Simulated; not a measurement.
# Mn2F4, a composed functional: a self-consistent calculation at fixed positions

Program: an electronic-structure code (development build), plane waves with its own PAW datasets. The cell is strained, with displaced atoms. It was generated, and needn't be a real material.

## Input

Lengths are in Å, energies in eV and positions fractional. Keys for the starting density, mixing and convergence are left out.

```yaml
crystal:
  lattice:
    - [4.906551, -0.060567, -0.01658]
    - [-0.060567, 4.917635, 0.026144]
    - [-0.011261, 0.017757, 3.357573]
  atoms:
    - { symbol: Mn, position: [0.006089, 0.011892, 0.98957], spin: 4.5 }
    - { symbol: Mn, position: [0.499112, 0.489238, 0.504116], spin: -4.5 }
    - { symbol: F, position: [0.29728, 0.299222, 0.032835] }
    - { symbol: F, position: [0.193624, 0.781958, 0.495186] }
    - { symbol: F, position: [0.694435, 0.689915, 0.970997] }
    - { symbol: F, position: [0.802129, 0.194273, 0.535652] }
kpoints:
  mp_grid: { grid: [2, 2, 3], shift: [0, 0, 0] }
magnetization:
  spin_polarized: true
scf:
  occupations: { method: fermi_dirac }
hamiltonian:
  pseudopotentials: { kind: paw }
  xc:
    exchange: hjs_pbesol
    correlation: pbesol
    exx: { coeff: 0.201, omega: 0.182 }
basis:
  ecutwfc: 420
```

## Result

The hybrid ran on the mesh above. Its free energy and density were then corrected to a 4×4×5 mesh, by adding the change that a PBEsol run showed between the two meshes.

- Free energy: -10963.7463 eV per cell, -1827.2911 eV per atom (its zero depends on the PAW datasets)
- Valence electrons: 58
- k-points at the start of the run: 8
- Spin: collinear
- Total spin moment of the cell: about 0.0 μB

Electrons near each atom are the smooth valence density's integral over a sphere (radii in Å: Mn 1.40, F 0.96). The spheres may overlap, only waves up to 11 Å⁻¹ are summed, and the values aren't ionic charges. The spin moments are the program's own, from other spheres that don't overlap.

| Atom | Electrons | Spin moment, μB |
|---|---|---|
| Mn 1 | 14.04 | 4.11 |
| Mn 2 | 14.04 | -4.21 |
| F 3 | 6.77 | -0.01 |
| F 4 | 6.73 | 0.02 |
| F 5 | 6.74 | -0.03 |
| F 6 | 6.75 | 0.03 |

Long-wave Fourier components of the smooth valence density, as its integral over the cell times exp(-iG·r), in electrons:

| h k l | d, Å | Re | Im |
|---|---|---|---|
| 0 1 0 | 4.916 | -0.86 | -1.62 |
| 1 0 0 | 4.905 | 0.22 | -0.59 |
| 1 -1 0 | 3.516 | 24.4 | 0.21 |
| 1 1 0 | 3.430 | 24.4 | 0.02 |
| 0 0 1 | 3.357 | -0.10 | 1.99 |
| 0 1 1 | 2.786 | 12.8 | 0.23 |
| 1 0 -1 | 2.779 | 16.1 | -1.01 |
| 1 0 1 | 2.762 | 9.68 | 0.40 |
| 0 1 -1 | 2.759 | 13.9 | -1.24 |
| 0 2 0 | 2.458 | 2.43 | -1.87 |
| 2 0 0 | 2.453 | 2.98 | -1.20 |
| 1 -1 -1 | 2.443 | 18.0 | 0.41 |
| 1 -1 1 | 2.413 | 16.4 | 0.40 |
| 1 1 1 | 2.403 | -15.6 | -1.07 |

This state isn't known to be the ground state.
